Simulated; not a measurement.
# Pd5ZnCl, PBE: a self-consistent calculation at fixed positions

Program: an electronic-structure code (development build), plane waves with its own PAW datasets. The cell is a known structure type with other elements put in, at an estimated volume. It was generated, and needn't be a real material.

## Input

Lengths are in Å, energies in eV and positions fractional. Keys for the starting density, mixing and convergence are left out.

```yaml
crystal:
  lattice:
    - [3.991083, 0.0, 0.0]
    - [0.0, 3.991083, 0.0]
    - [0.0, 0.0, 7.009744]
  atoms:
    - { symbol: Pd, position: [0.5, 0.0, 0.7262] }
    - { symbol: Pd, position: [0.0, 0.5, 0.7262] }
    - { symbol: Pd, position: [0.5, 0.0, 0.2738] }
    - { symbol: Pd, position: [0.0, 0.5, 0.2738] }
    - { symbol: Pd, position: [0.0, 0.0, 0.0] }
    - { symbol: Zn, position: [0.5, 0.5, 0.0] }
    - { symbol: Cl, position: [0.0, 0.0, 0.5] }
kpoints:
  mp_grid: { grid: [5, 5, 3], shift: [0.5, 0.5, 0.0] }
magnetization:
  spin_polarized: false
scf:
  occupations: { method: fermi_dirac }
  lower_state_search: "off"
hamiltonian:
  pseudopotentials: { kind: paw }
  xc: pbe
basis:
  ecutwfc: 420
```

## Result

- Free energy: -39263.2532 eV per cell, -5609.0362 eV per atom (its zero depends on the PAW datasets)
- Energy extrapolated to zero smearing: -39263.1719 eV per cell
- Valence electrons: 109
- k-points at the start of the run: 12
- Spin: not polarised

Electrons near each atom are the smooth valence density's integral over a sphere (radii in Å: Pd 1.40, Zn 1.40, Cl 1.28). The spheres may overlap, only waves up to 11 Å⁻¹ are summed, and the values aren't ionic charges.

| Atom | Electrons |
|---|---|
| Pd 1 | 17.29 |
| Pd 2 | 17.29 |
| Pd 3 | 17.29 |
| Pd 4 | 17.29 |
| Pd 5 | 17.28 |
| Zn 6 | 11.24 |
| Cl 7 | 6.37 |

Long-wave Fourier components of the smooth valence density, as its integral over the cell times exp(-iG·r), in electrons:

| h k l | d, Å | Re | Im |
|---|---|---|---|
| 0 0 1 | 7.010 | 11.7 | 0.00 |
| 0 1 0 | 3.991 | 8.84 | 0.00 |
| 1 0 0 | 3.991 | 8.84 | 0.00 |
| 0 0 2 | 3.505 | -23.5 | 0.00 |
| 0 1 1 | 3.468 | -0.19 | 0.00 |
| 0 1 -1 | 3.468 | -0.19 | 0.00 |
| 1 0 1 | 3.468 | -0.19 | 0.00 |
| 1 0 -1 | 3.468 | -0.19 | 0.00 |
| 1 1 0 | 2.822 | -22.0 | 0.00 |
| 1 -1 0 | 2.822 | -22.0 | 0.00 |
| 0 1 2 | 2.634 | 5.39 | 0.00 |
| 0 1 -2 | 2.634 | 5.39 | 0.00 |
| 1 0 2 | 2.634 | 5.39 | 0.00 |
| 1 0 -2 | 2.634 | 5.39 | 0.00 |

This state isn't known to be the ground state.
